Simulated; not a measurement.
# F6Rh2, PBE with spin-orbit coupling: a self-consistent calculation at fixed positions

Program: an electronic-structure code (development build), plane waves with its own PAW datasets. The cell is strained, with displaced atoms. It was generated, and needn't be a real material.

## Input

Lengths are in Å, energies in eV and positions fractional. Keys for the starting density, mixing and convergence are left out.

```yaml
crystal:
  lattice:
    - [2.203412, -1.572786, -3.996881]
    - [0.001512, 2.717472, -4.001723]
    - [3.068144, 1.575812, 3.996939]
  atoms:
    - { symbol: F, position: [0.937237, 0.58099, 0.758291] }
    - { symbol: F, position: [0.304411, 0.871193, 0.753734] }
    - { symbol: F, position: [0.590719, 0.28023, 0.760117] }
    - { symbol: F, position: [0.115193, 0.409848, 0.231413] }
    - { symbol: F, position: [0.763124, 0.067347, 0.262233] }
    - { symbol: F, position: [0.467064, 0.719484, 0.257683] }
    - { symbol: Rh, position: [0.01454, 0.008703, 0.997628], spin: 1, spin_axis: [0.58115, 0.29848, 0.75708] }
    - { symbol: Rh, position: [0.527203, 0.508811, 0.497966], spin: 1, spin_axis: [0.58115, 0.29848, 0.75708] }
kpoints:
  mp_grid: { grid: [5, 5, 4], shift: [0.5, 0.0, 0.5] }
magnetization:
  noncollinear: true
  spin_orbit: true
scf:
  occupations: { method: fermi_dirac, width: 0.0149 }
hamiltonian:
  pseudopotentials: { kind: paw_fr }
  xc: pbe
basis:
  ecutwfc: 420
```

## Result

- Free energy: -17654.0235 eV per cell, -2206.7529 eV per atom (its zero depends on the PAW datasets)
- Energy extrapolated to zero smearing: -17654.0235 eV per cell
- Valence electrons: 76
- k-points at the start of the run: 100
- Spin: spinor wavefunctions, with every site's spin moment under 0.01 μB

Electrons near each atom are the smooth valence density's integral over a sphere (radii in Å: F 0.96, Rh 1.40). The spheres may overlap, only waves up to 11 Å⁻¹ are summed, and the values aren't ionic charges.

| Atom | Electrons |
|---|---|
| F 1 | 6.74 |
| F 2 | 6.81 |
| F 3 | 6.72 |
| F 4 | 6.75 |
| F 5 | 6.69 |
| F 6 | 6.77 |
| Rh 7 | 16.42 |
| Rh 8 | 17.27 |

Long-wave Fourier components of the smooth valence density, as the integral over the cell of the density times exp(-iG·r), in electrons:

| h k l | d, Å | Re | Im |
|---|---|---|---|
| 0 0 1 | 4.479 | 0.83 | 0.07 |
| 1 1 -1 | 3.999 | -1.80 | -0.44 |
| 0 1 0 | 3.995 | -2.97 | 1.59 |
| 1 0 0 | 3.986 | -2.28 | 1.67 |
| 1 1 0 | 3.553 | 23.3 | -4.02 |
| 0 1 -1 | 3.551 | 23.4 | -0.74 |
| 1 0 -1 | 3.548 | 23.1 | -3.44 |
| 1 1 -2 | 2.621 | 18.3 | -5.88 |
| 0 1 1 | 2.620 | 16.7 | -2.49 |
| 1 0 1 | 2.616 | 19.8 | -3.25 |
| 1 2 -1 | 2.419 | 1.92 | -3.97 |
| 2 1 -1 | 2.414 | 2.60 | -1.49 |
| 1 -1 0 | 2.411 | 5.22 | 2.36 |
| 1 1 1 | 2.261 | 0.08 | 1.92 |

This state isn't known to be the ground state.
